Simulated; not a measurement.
# PdI2Cs2Br4, r2SCAN: a self-consistent calculation at fixed positions

Program: an electronic-structure code (development build), plane waves with its own PAW datasets. The cell is strained, with displaced atoms. It was generated, and needn't be a real material.

## Input

Lengths are in Å, energies in eV and positions fractional. Keys for the starting density, mixing and convergence are left out.

```yaml
crystal:
  lattice:
    - [-4.171187, 4.209341, 4.607068]
    - [4.338642, -4.105776, 4.666768]
    - [4.197756, 4.132345, -4.510293]
  atoms:
    - { symbol: Pd, position: [0.995618, 0.982783, 0.995897] }
    - { symbol: I, position: [0.335152, 0.35284, 0.01131] }
    - { symbol: I, position: [0.705747, 0.690781, 0.0279] }
    - { symbol: Cs, position: [0.722407, 0.232019, 0.474446] }
    - { symbol: Cs, position: [0.264806, 0.733395, 0.504945] }
    - { symbol: Br, position: [0.175569, 0.194425, 0.390549] }
    - { symbol: Br, position: [0.227881, 0.806921, 0.021902] }
    - { symbol: Br, position: [0.820409, 0.827846, 0.66188] }
    - { symbol: Br, position: [0.786618, 0.216097, 0.004625] }
kpoints:
  mp_grid: { grid: [3, 3, 3], shift: [0.5, 0.0, 0.0] }
magnetization:
  spin_polarized: false
scf:
  occupations: { method: fermi_dirac, width: 0.1053 }
  lower_state_search: "off"
hamiltonian:
  pseudopotentials: { kind: paw }
  xc: r2scan
basis:
  ecutwfc: 500
```

## Result

- Free energy: -44592.7646 eV per cell, -4954.7516 eV per atom (its zero depends on the PAW datasets)
- Energy extrapolated to zero smearing: -44592.7490 eV per cell
- Valence electrons: 98
- k-points at the start of the run: 14
- Spin: not polarised

Electrons near each atom are the smooth valence density's integral over a sphere (radii in Å: Pd 1.40, I 1.40, Cs 1.40, Br 1.40). The spheres may overlap, only waves up to 11 Å⁻¹ are summed, and the values aren't ionic charges.

| Atom | Electrons |
|---|---|
| Pd 1 | 17.80 |
| I 2 | 14.98 |
| I 3 | 14.98 |
| Cs 4 | 6.68 |
| Cs 5 | 6.67 |
| Br 6 | 6.19 |
| Br 7 | 6.12 |
| Br 8 | 6.75 |
| Br 9 | 6.05 |

Long-wave Fourier components of the smooth valence density, as the integral over the cell of the density times exp(-iG·r), in electrons:

| h k l | d, Å | Re | Im |
|---|---|---|---|
| 0 1 0 | 6.394 | 9.63 | 3.04 |
| 1 0 0 | 6.270 | 9.77 | 1.78 |
| 1 0 -1 | 6.167 | 10.4 | 1.02 |
| 0 1 -1 | 6.131 | 8.79 | 2.06 |
| 0 0 1 | 5.981 | 35.8 | -3.76 |
| 1 -1 0 | 5.947 | 33.2 | 0.52 |
| 1 1 -1 | 4.634 | 8.10 | 3.62 |
| 1 -1 -1 | 4.266 | 35.2 | -1.84 |
| 1 -1 1 | 4.170 | 34.4 | -2.73 |
| 1 1 0 | 3.739 | 10.2 | 6.30 |
| 0 2 -1 | 3.671 | 11.0 | 6.13 |
| 2 0 -1 | 3.639 | 6.67 | 4.05 |
| 1 1 -2 | 3.591 | 11.4 | 0.49 |
| 0 1 1 | 3.575 | -2.37 | 5.53 |

This state isn't known to be the ground state.
